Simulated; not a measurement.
# Mn12Y, PBE: a self-consistent calculation at fixed positions

Program: an electronic-structure code (development build), plane waves with its own PAW datasets. The cell matches entry 1523138 of the Crystallography Open Database, at 1.013 times its volume per atom.

## Input

Lengths are in Å, energies in eV and positions fractional. Keys for the starting density, mixing and convergence are left out.

```yaml
crystal:
  lattice:
    - [0.0, 0.0, 4.784202]
    - [4.317, -4.317, 2.392101]
    - [4.317, 4.317, -2.392101]
  atoms:
    - { symbol: Mn, position: [0.5, 0.777, 0.777] }
    - { symbol: Mn, position: [0.277, 0.223, 0.777] }
    - { symbol: Mn, position: [0.5, 0.223, 0.223] }
    - { symbol: Mn, position: [0.723, 0.777, 0.223] }
    - { symbol: "Y", position: [0.0, 0.0, 0.0] }
    - { symbol: Mn, position: [0.5, 0.0, 0.5] }
    - { symbol: Mn, position: [0.5, 0.5, 0.0] }
    - { symbol: Mn, position: [0.0, 0.0, 0.5] }
    - { symbol: Mn, position: [0.0, 0.5, 0.0] }
    - { symbol: Mn, position: [0.0, 0.361, 0.361] }
    - { symbol: Mn, position: [0.361, 0.639, 0.361] }
    - { symbol: Mn, position: [0.0, 0.639, 0.639] }
    - { symbol: Mn, position: [0.639, 0.361, 0.639] }
kpoints:
  mp_grid: { grid: [4, 3, 3], shift: [0.0, 0.5, 0.5] }
magnetization:
  spin_polarized: false
scf:
  occupations: { method: fermi_dirac }
  lower_state_search: "off"
hamiltonian:
  pseudopotentials: { kind: paw }
  xc: pbe
basis:
  ecutwfc: 420
```

## Result

- Free energy: -50632.9928 eV per cell, -3894.8456 eV per atom (its zero depends on the PAW datasets)
- Energy extrapolated to zero smearing: -50632.6067 eV per cell
- Valence electrons: 191
- k-points at the start of the run: 14
- Spin: not polarised

Electrons near each atom are the smooth valence density's integral over a sphere (radii in Å: Mn 1.40, Y 1.40). The spheres may overlap, only waves up to 11 Å⁻¹ are summed, and the values aren't ionic charges.

| Atom | Electrons |
|---|---|
| Mn 1 | 14.75 |
| Mn 2 | 14.75 |
| Mn 3 | 14.75 |
| Mn 4 | 14.75 |
| Y 5 | 8.92 |
| Mn 6 | 14.95 |
| Mn 7 | 14.95 |
| Mn 8 | 14.95 |
| Mn 9 | 14.95 |
| Mn 10 | 14.61 |
| Mn 11 | 14.61 |
| Mn 12 | 14.61 |
| Mn 13 | 14.61 |

Long-wave Fourier components of the smooth valence density, as its integral over the cell times exp(-iG·r), in electrons:

| h k l | d, Å | Re | Im |
|---|---|---|---|
| 0 0 1 | 6.105 | -16.8 | 0.00 |
| 0 1 0 | 6.105 | -16.8 | 0.00 |
| 0 1 1 | 4.317 | -20.4 | 0.00 |
| 0 1 -1 | 4.317 | -20.4 | 0.00 |
| 1 0 0 | 4.185 | -12.7 | 0.00 |
| 1 0 -1 | 4.185 | -12.7 | 0.00 |
| 1 1 0 | 4.185 | -12.7 | 0.00 |
| 1 1 -1 | 4.185 | -12.7 | 0.00 |
| 0 0 2 | 3.053 | 0.41 | 0.00 |
| 0 2 0 | 3.053 | 0.41 | 0.00 |
| 1 0 1 | 3.005 | 4.38 | 0.00 |
| 1 0 -2 | 3.005 | 4.38 | 0.00 |
| 1 1 1 | 3.005 | 4.38 | 0.00 |
| 1 1 -2 | 3.005 | 4.38 | 0.00 |

This state isn't known to be the ground state.
